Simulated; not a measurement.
# Cu3VSe4, PBE: a self-consistent calculation at fixed positions

Program: an electronic-structure code (development build), plane waves with its own PAW datasets. The cell is strained, with displaced atoms. It was generated, and needn't be a real material.

## Input

Lengths are in Å, energies in eV and positions fractional. Keys for the starting density, mixing and convergence are left out.

```yaml
crystal:
  lattice:
    - [5.514704, 0.056046, 0.083477]
    - [0.056046, 5.513256, -0.051476]
    - [0.083477, -0.051476, 5.465665]
  atoms:
    - { symbol: Cu, position: [0.043791, 0.5, 0.528725] }
    - { symbol: Cu, position: [0.490633, 0.029518, 0.490577] }
    - { symbol: Cu, position: [0.506853, 0.501399, 0.034457] }
    - { symbol: V, position: [0.488129, 0.491964, 0.515481] }
    - { symbol: Se, position: [0.247718, 0.272679, 0.229868] }
    - { symbol: Se, position: [0.286789, 0.740873, 0.761703] }
    - { symbol: Se, position: [0.746185, 0.758018, 0.267919] }
    - { symbol: Se, position: [0.758284, 0.24732, 0.754885] }
kpoints:
  mp_grid: { grid: [3, 3, 4], shift: [0.5, 0.5, 0.5] }
magnetization:
  spin_polarized: false
scf:
  occupations: { method: cold, width: 0.0255 }
  lower_state_search: "off"
hamiltonian:
  pseudopotentials: { kind: paw }
  xc: pbe
basis:
  ecutwfc: 420
```

## Result

- Free energy: -44667.1121 eV per cell, -5583.3890 eV per atom (its zero depends on the PAW datasets)
- Energy extrapolated to zero smearing: -44667.1121 eV per cell
- Valence electrons: 134
- k-points at the start of the run: 18
- Spin: not polarised

Electrons near each atom are the smooth valence density's integral over a sphere (radii in Å: Cu 1.40, V 1.40, Se 1.40). The spheres may overlap, only waves up to 11 Å⁻¹ are summed, and the values aren't ionic charges.

| Atom | Electrons |
|---|---|
| Cu 1 | 18.84 |
| Cu 2 | 18.81 |
| Cu 3 | 19.03 |
| V 4 | 12.71 |
| Se 5 | 15.33 |
| Se 6 | 15.37 |
| Se 7 | 15.13 |
| Se 8 | 15.14 |

Long-wave Fourier components of the smooth valence density, as its integral over the cell times exp(-iG·r), in electrons:

| h k l | d, Å | Re | Im |
|---|---|---|---|
| 1 0 0 | 5.512 | -31.7 | -5.43 |
| 0 1 0 | 5.512 | -30.6 | -3.52 |
| 0 0 1 | 5.463 | -26.8 | -0.44 |
| 1 0 1 | 3.941 | -4.67 | 7.31 |
| 1 1 0 | 3.938 | -5.73 | 6.17 |
| 0 1 -1 | 3.918 | -6.35 | 1.85 |
| 1 -1 0 | 3.858 | -4.86 | 7.46 |
| 0 1 1 | 3.843 | -6.17 | 0.48 |
| 1 0 -1 | 3.822 | -5.92 | -0.96 |
| 1 1 1 | 3.207 | 39.2 | 33.0 |
| 1 -1 1 | 3.204 | 31.1 | -49.3 |
| 1 1 -1 | 3.183 | 32.7 | -48.3 |
| 1 -1 -1 | 3.100 | 35.7 | 46.8 |
| 2 0 0 | 2.756 | 7.46 | -0.84 |

This state isn't known to be the ground state.
